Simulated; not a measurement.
# W2BiCuO8, a composed functional: a self-consistent calculation at fixed positions

Program: an electronic-structure code (development build), plane waves with its own PAW datasets. The cell is disordered. It was generated, and needn't be a real material.

## Input

Lengths are in Å, energies in eV and positions fractional. Keys for the starting density, mixing and convergence are left out.

```yaml
crystal:
  lattice:
    - [7.046709, -0.302209, 0.241924]
    - [-0.04603, 5.250699, 0.42621]
    - [0.180185, 0.86664, 4.712728]
  atoms:
    - { symbol: W, position: [0.690217, 0.981723, 0.90794] }
    - { symbol: W, position: [0.128538, 0.809907, 0.902768] }
    - { symbol: Bi, position: [0.887192, 0.305153, 0.297827] }
    - { symbol: Cu, position: [0.467766, 0.197854, 0.355496] }
    - { symbol: O, position: [0.452506, 0.743972, 0.652057] }
    - { symbol: O, position: [0.393509, 0.783193, 0.258432] }
    - { symbol: O, position: [0.884927, 0.446939, 0.756907] }
    - { symbol: O, position: [0.258479, 0.481749, 0.523478] }
    - { symbol: O, position: [0.17241, 0.312203, 0.959681] }
    - { symbol: O, position: [0.866196, 0.770097, 0.461905] }
    - { symbol: O, position: [0.429527, 0.317069, 0.802037] }
    - { symbol: O, position: [0.640153, 0.483308, 0.937544] }
kpoints:
  mp_grid: { grid: [3, 4, 4], shift: [0.5, 0.0, 0.0] }
magnetization:
  spin_polarized: false
scf:
  occupations: { method: fermi_dirac, width: 0.0108 }
  lower_state_search: "off"
hamiltonian:
  pseudopotentials: { kind: paw }
  xc:
    exchange: { pbe: { weight: 1.0, kappa: 1.005, mu: 0.1307 } }
    correlation: { pbe: { weight: 1.0, beta: 0.0524 } }
basis:
  ecutwfc: 420
```

## Result

- Free energy: -43826.6678 eV per cell, -3652.2223 eV per atom (its zero depends on the PAW datasets)
- Energy extrapolated to zero smearing: -43826.6658 eV per cell
- Valence electrons: 110
- k-points at the start of the run: 26
- Spin: not polarised

Electrons near each atom are the smooth valence density's integral over a sphere (radii in Å: W 1.40, Bi 1.40, Cu 1.40, O 0.95). The spheres may overlap, only waves up to 11 Å⁻¹ are summed, and the values aren't ionic charges.

| Atom | Electrons |
|---|---|
| W 1 | 11.68 |
| W 2 | 11.56 |
| Bi 3 | 12.61 |
| Cu 4 | 18.04 |
| O 5 | 5.27 |
| O 6 | 5.28 |
| O 7 | 5.34 |
| O 8 | 5.24 |
| O 9 | 5.32 |
| O 10 | 5.29 |
| O 11 | 5.26 |
| O 12 | 5.32 |

Long-wave Fourier components of the smooth valence density, as the integral over the cell of the density times exp(-iG·r), in electrons:

| h k l | d, Å | Re | Im |
|---|---|---|---|
| 1 0 0 | 7.027 | -11.9 | 1.48 |
| 0 1 0 | 5.076 | -2.17 | -12.5 |
| 0 0 1 | 4.617 | 1.53 | -0.23 |
| 1 -1 0 | 4.253 | -12.6 | -5.63 |
| 1 0 1 | 4.006 | 8.76 | 7.78 |
| 1 1 0 | 3.989 | -4.17 | 12.5 |
| 0 1 1 | 3.976 | -11.7 | 1.30 |
| 1 0 -1 | 3.726 | 7.12 | -2.40 |
| 2 0 0 | 3.514 | 9.01 | 13.2 |
| 1 1 1 | 3.483 | 4.92 | -1.46 |
| 1 -1 -1 | 3.438 | 6.21 | -5.59 |
| 0 1 -1 | 3.040 | 17.7 | 10.0 |
| 2 -1 0 | 2.985 | -6.68 | 3.36 |
| 2 0 1 | 2.909 | 3.87 | -37.9 |

This state isn't known to be the ground state.
